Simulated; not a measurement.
# Ca4O8, a composed functional: a self-consistent calculation at fixed positions

Program: an electronic-structure code (development build), plane waves with its own PAW datasets. The cell is a known structure type with other elements put in, at an estimated volume. It was generated, and needn't be a real material.

## Input

Lengths are in Å, energies in eV and positions fractional. Keys for the starting density, mixing and convergence are left out.

```yaml
crystal:
  lattice:
    - [0.0, 4.824275, 0.0]
    - [6.015879, -2.412137, 0.0]
    - [1.3536, 0.0, -5.19655]
  atoms:
    - { symbol: Ca, position: [0.5, 0.5, 0.0] }
    - { symbol: Ca, position: [0.0, 0.5, 0.5] }
    - { symbol: Ca, position: [0.2851, 0.0, 0.75] }
    - { symbol: Ca, position: [0.7149, 0.0, 0.25] }
    - { symbol: O, position: [0.2435, 0.3836, 0.3254] }
    - { symbol: O, position: [0.8599, 0.6164, 0.1746] }
    - { symbol: O, position: [0.7565, 0.6164, 0.6746] }
    - { symbol: O, position: [0.1401, 0.3836, 0.8254] }
    - { symbol: O, position: [0.5061, 0.1878, 0.0351] }
    - { symbol: O, position: [0.3183, 0.8122, 0.4649] }
    - { symbol: O, position: [0.4939, 0.8122, 0.9649] }
    - { symbol: O, position: [0.6817, 0.1878, 0.5351] }
kpoints:
  mp_grid: { grid: [4, 3, 4], shift: [0.0, 0.5, 0.5] }
magnetization:
  spin_polarized: false
scf:
  occupations: { method: fermi_dirac, width: 0.1424 }
  lower_state_search: "off"
hamiltonian:
  pseudopotentials: { kind: paw }
  xc: { exchange: { pbe: 0.37, b88: 0.63 }, correlation: pbe }
basis:
  ecutwfc: 420
```

## Result

- Free energy: -11810.9813 eV per cell, -984.2484 eV per atom (its zero depends on the PAW datasets)
- Energy extrapolated to zero smearing: -11810.4367 eV per cell
- Valence electrons: 88
- k-points at the start of the run: 24
- Spin: not polarised

Electrons near each atom are the smooth valence density's integral over a sphere (radii in Å: Ca 1.40, O 0.95). The spheres may overlap, only waves up to 11 Å⁻¹ are summed, and the values aren't ionic charges.

| Atom | Electrons |
|---|---|
| Ca 1 | 10.11 |
| Ca 2 | 10.11 |
| Ca 3 | 9.02 |
| Ca 4 | 9.02 |
| O 5 | 5.48 |
| O 6 | 5.48 |
| O 7 | 5.48 |
| O 8 | 5.48 |
| O 9 | 5.54 |
| O 10 | 5.54 |
| O 11 | 5.54 |
| O 12 | 5.54 |

Long-wave Fourier components of the smooth valence density, as the integral over the cell of the density times exp(-iG·r), in electrons:

| h k l | d, Å | Re | Im |
|---|---|---|---|
| 0 1 0 | 5.822 | -8.35 | 0.00 |
| 1 0 0 | 4.457 | -11.3 | 0.00 |
| 1 -1 0 | 4.457 | -11.3 | 0.00 |
| 1 0 1 | 3.557 | -7.18 | 0.00 |
| 1 -1 -1 | 3.557 | 7.18 | 0.00 |
| 1 -1 1 | 3.232 | 23.1 | 0.00 |
| 1 0 -1 | 3.232 | -23.1 | 0.00 |
| 1 1 0 | 3.024 | -14.6 | 0.00 |
| 1 -2 0 | 3.024 | -14.6 | 0.00 |
| 0 2 0 | 2.911 | 11.7 | 0.00 |
| 1 1 1 | 2.870 | 16.6 | 0.00 |
| 1 -2 -1 | 2.870 | -16.6 | 0.00 |
| 0 1 2 | 2.632 | -5.45 | 0.00 |
| 0 0 2 | 2.598 | 5.18 | 0.00 |

This state isn't known to be the ground state.
